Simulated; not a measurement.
# Ba2Ga2H2Sn2, PBEsol with spin-orbit coupling: a self-consistent calculation at fixed positions

Program: an electronic-structure code (development build), plane waves with its own PAW datasets. The cell is strained, with displaced atoms. It was generated, and needn't be a real material.

## Input

Lengths are in Å, energies in eV and positions fractional. Keys for the starting density, mixing and convergence are left out.

```yaml
crystal:
  lattice:
    - [6.764317, 3.911553, -0.050126]
    - [-2.243827, 3.892595, 0.001551]
    - [-0.030027, -0.015255, 5.21224]
  atoms:
    - { symbol: Ba, position: [0.993067, 0.021509, 0.013254] }
    - { symbol: Ba, position: [0.500793, 0.515058, 0.005262] }
    - { symbol: Ga, position: [0.33991, 0.990431, 0.52709] }
    - { symbol: Ga, position: [0.819295, 0.509678, 0.560732] }
    - { symbol: H, position: [0.321354, 0.988421, 0.90787] }
    - { symbol: H, position: [0.828221, 0.501192, 0.873519] }
    - { symbol: Sn, position: [0.183464, 0.496308, 0.427323] }
    - { symbol: Sn, position: [0.649251, 0.007094, 0.410217] }
kpoints:
  mp_grid: { grid: [3, 4, 4], shift: [0.0, 0.5, 0.0] }
magnetization:
  noncollinear: true
  spin_orbit: true
scf:
  occupations: { method: fermi_dirac }
hamiltonian:
  pseudopotentials: { kind: paw_fr }
  xc: pbesol
basis:
  ecutwfc: 420
```

## Result

- Free energy: -31159.9897 eV per cell, -3894.9987 eV per atom (its zero depends on the PAW datasets)
- Energy extrapolated to zero smearing: -31159.9868 eV per cell
- Valence electrons: 76
- k-points at the start of the run: 24
- Spin: spinor wavefunctions, with every site's spin moment under 0.01 μB

Electrons near each atom are the smooth valence density's integral over a sphere (radii in Å: Ba 1.40, Ga 1.40, H 0.66, Sn 1.40). The spheres may overlap, only waves up to 11 Å⁻¹ are summed, and the values aren't ionic charges.

| Atom | Electrons |
|---|---|
| Ba 1 | 7.37 |
| Ba 2 | 7.40 |
| Ga 3 | 12.16 |
| Ga 4 | 12.11 |
| H 5 | 0.60 |
| H 6 | 0.68 |
| Sn 7 | 12.42 |
| Sn 8 | 12.47 |

Long-wave Fourier components of the smooth valence density, as its integral over the cell times exp(-iG·r), in electrons:

| h k l | d, Å | Re | Im |
|---|---|---|---|
| 1 0 0 | 7.813 | -3.74 | -0.27 |
| 0 0 1 | 5.212 | -26.8 | -4.73 |
| 0 1 0 | 4.493 | -0.03 | 0.41 |
| 1 0 -1 | 4.362 | 4.66 | -0.46 |
| 1 0 1 | 4.310 | 0.92 | 3.40 |
| 2 0 0 | 3.907 | -11.6 | 1.94 |
| 1 1 0 | 3.897 | -10.4 | -3.17 |
| 1 -1 0 | 3.893 | -10.7 | -1.01 |
| 0 1 1 | 3.404 | -0.68 | -3.85 |
| 0 1 -1 | 3.402 | 0.71 | 2.43 |
| 2 0 -1 | 3.146 | 35.4 | -1.27 |
| 1 1 -1 | 3.130 | 10.2 | 0.14 |
| 1 -1 -1 | 3.129 | 10.2 | 1.60 |
| 1 1 1 | 3.112 | 34.8 | 2.04 |

This state isn't known to be the ground state.
